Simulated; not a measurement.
# Ca2In4As4, r2SCAN: a self-consistent calculation at fixed positions

Program: an electronic-structure code (development build), plane waves with its own PAW datasets. The cell is a known structure type with other elements put in, then strained and with its atoms displaced. It was generated, and needn't be a real material.

## Input

Lengths are in Å, energies in eV and positions fractional. Keys for the starting density, mixing and convergence are left out.

```yaml
crystal:
  lattice:
    - [2.0898, 3.609224, -0.019242]
    - [-1.909323, 3.505026, -0.045085]
    - [0.111852, -0.160747, 17.877135]
  atoms:
    - { symbol: Ca, position: [0.984719, 0.996103, 0.490691] }
    - { symbol: Ca, position: [0.972318, 0.998711, 0.000283] }
    - { symbol: In, position: [0.657932, 0.674766, 0.329648] }
    - { symbol: In, position: [0.343307, 0.323595, 0.829922] }
    - { symbol: In, position: [0.673724, 0.643713, 0.161765] }
    - { symbol: In, position: [0.311664, 0.324715, 0.670582] }
    - { symbol: As, position: [0.350322, 0.321294, 0.389239] }
    - { symbol: As, position: [0.698224, 0.643549, 0.892737] }
    - { symbol: As, position: [0.370953, 0.330916, 0.099541] }
    - { symbol: As, position: [0.67848, 0.647451, 0.606599] }
kpoints:
  mp_grid: { grid: [5, 5, 1], shift: [0.5, 0.0, 0.0] }
magnetization:
  spin_polarized: false
scf:
  occupations: { method: methfessel_paxton, width: 0.0616 }
  lower_state_search: "off"
hamiltonian:
  pseudopotentials: { kind: paw }
  xc: r2scan
basis:
  ecutwfc: 500
```

## Result

- Free energy: -45555.5353 eV per cell, -4555.5535 eV per atom (its zero depends on the PAW datasets)
- Energy extrapolated to zero smearing: -45555.5353 eV per cell
- Valence electrons: 132
- k-points at the start of the run: 13
- Spin: not polarised

Electrons near each atom are the smooth valence density's integral over a sphere (radii in Å: Ca 1.40, In 1.40, As 1.40). The spheres may overlap, only waves up to 11 Å⁻¹ are summed, and the values aren't ionic charges.

| Atom | Electrons |
|---|---|
| Ca 1 | 8.42 |
| Ca 2 | 8.47 |
| In 3 | 11.58 |
| In 4 | 11.55 |
| In 5 | 11.55 |
| In 6 | 11.55 |
| As 7 | 14.38 |
| As 8 | 14.32 |
| As 9 | 14.38 |
| As 10 | 14.28 |

Long-wave Fourier components of the smooth valence density, as its integral over the cell times exp(-iG·r), in electrons:

| h k l | d, Å | Re | Im |
|---|---|---|---|
| 0 0 1 | 17.874 | 1.25 | 0.05 |
| 0 0 2 | 8.937 | 6.70 | 0.93 |
| 0 0 3 | 5.958 | 2.60 | -3.41 |
| 0 0 4 | 4.468 | -47.4 | -2.63 |
| 0 0 5 | 3.575 | -2.40 | -2.09 |
| 1 0 0 | 3.562 | -27.2 | 5.04 |
| 1 1 0 | 3.553 | -25.3 | 1.87 |
| 1 1 -1 | 3.497 | 2.09 | 5.83 |
| 1 0 1 | 3.495 | 1.83 | 5.72 |
| 1 0 -1 | 3.491 | -3.38 | -1.40 |
| 1 1 1 | 3.473 | 0.69 | -2.06 |
| 0 1 0 | 3.408 | -27.8 | -2.87 |
| 0 1 -1 | 3.360 | -4.12 | 0.80 |
| 0 1 1 | 3.335 | 0.75 | -1.91 |

This state isn't known to be the ground state.
